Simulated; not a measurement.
# Se2Y2, PBE with spin-orbit coupling: a self-consistent calculation at fixed positions

Program: an electronic-structure code (development build), plane waves with its own PAW datasets. The cell is strained, with displaced atoms. It was generated, and needn't be a real material.

## Input

Lengths are in Å, energies in eV and positions fractional. Keys for the starting density, mixing and convergence are left out.

```yaml
crystal:
  lattice:
    - [-2.873705, 5.741951, 2.871148]
    - [2.864439, -0.007571, 2.877024]
    - [2.864251, 2.86994, -0.007384]
  atoms:
    - { symbol: Se, position: [0.263107, 0.742356, 0.460944] }
    - { symbol: Se, position: [0.780402, 0.273161, 0.440127] }
    - { symbol: "Y", position: [0.006774, 0.987766, 0.018928] }
    - { symbol: "Y", position: [0.520521, 0.511875, 0.986365] }
kpoints:
  mp_grid: { grid: [3, 5, 5], shift: [0.0, 0.0, 0.0] }
magnetization:
  noncollinear: true
  spin_orbit: true
scf:
  occupations: { method: fermi_dirac }
hamiltonian:
  pseudopotentials: { kind: paw_fr }
  xc: pbe
basis:
  ecutwfc: 420
```

## Result

- Free energy: -18644.1273 eV per cell, -4661.0318 eV per atom (its zero depends on the PAW datasets)
- Energy extrapolated to zero smearing: -18644.0908 eV per cell
- Valence electrons: 54
- k-points at the start of the run: 38
- Spin: spinor wavefunctions, with every site's spin moment under 0.01 μB

Electrons near each atom are the smooth valence density's integral over a sphere (radii in Å: Se 1.40, Y 1.40). The spheres may overlap, only waves up to 11 Å⁻¹ are summed, and the values aren't ionic charges.

| Atom | Electrons |
|---|---|
| Se 1 | 15.22 |
| Se 2 | 15.28 |
| Y 3 | 8.99 |
| Y 4 | 8.90 |

Long-wave Fourier components of the smooth valence density, as its integral over the cell times exp(-iG·r), in electrons:

| h k l | d, Å | Re | Im |
|---|---|---|---|
| 1 0 0 | 6.633 | 1.65 | 0.58 |
| 0 1 0 | 3.473 | -2.29 | 1.07 |
| 1 0 1 | 3.467 | 0.20 | -0.67 |
| 0 1 1 | 3.455 | 0.74 | -0.15 |
| 1 -1 0 | 3.321 | -11.5 | 1.03 |
| 0 0 1 | 3.321 | -10.4 | -7.35 |
| 2 0 0 | 3.317 | -10.8 | 4.26 |
| 1 1 1 | 3.310 | -11.3 | -4.11 |
| 1 1 0 | 2.879 | 30.5 | -4.70 |
| 2 0 1 | 2.872 | 30.9 | -1.08 |
| 1 -1 -1 | 2.867 | 29.3 | -8.88 |
| 1 0 -1 | 2.639 | -2.06 | 2.34 |
| 2 -1 0 | 2.637 | -0.20 | 0.14 |
| 2 1 1 | 2.633 | -2.69 | 0.55 |

This state isn't known to be the ground state.
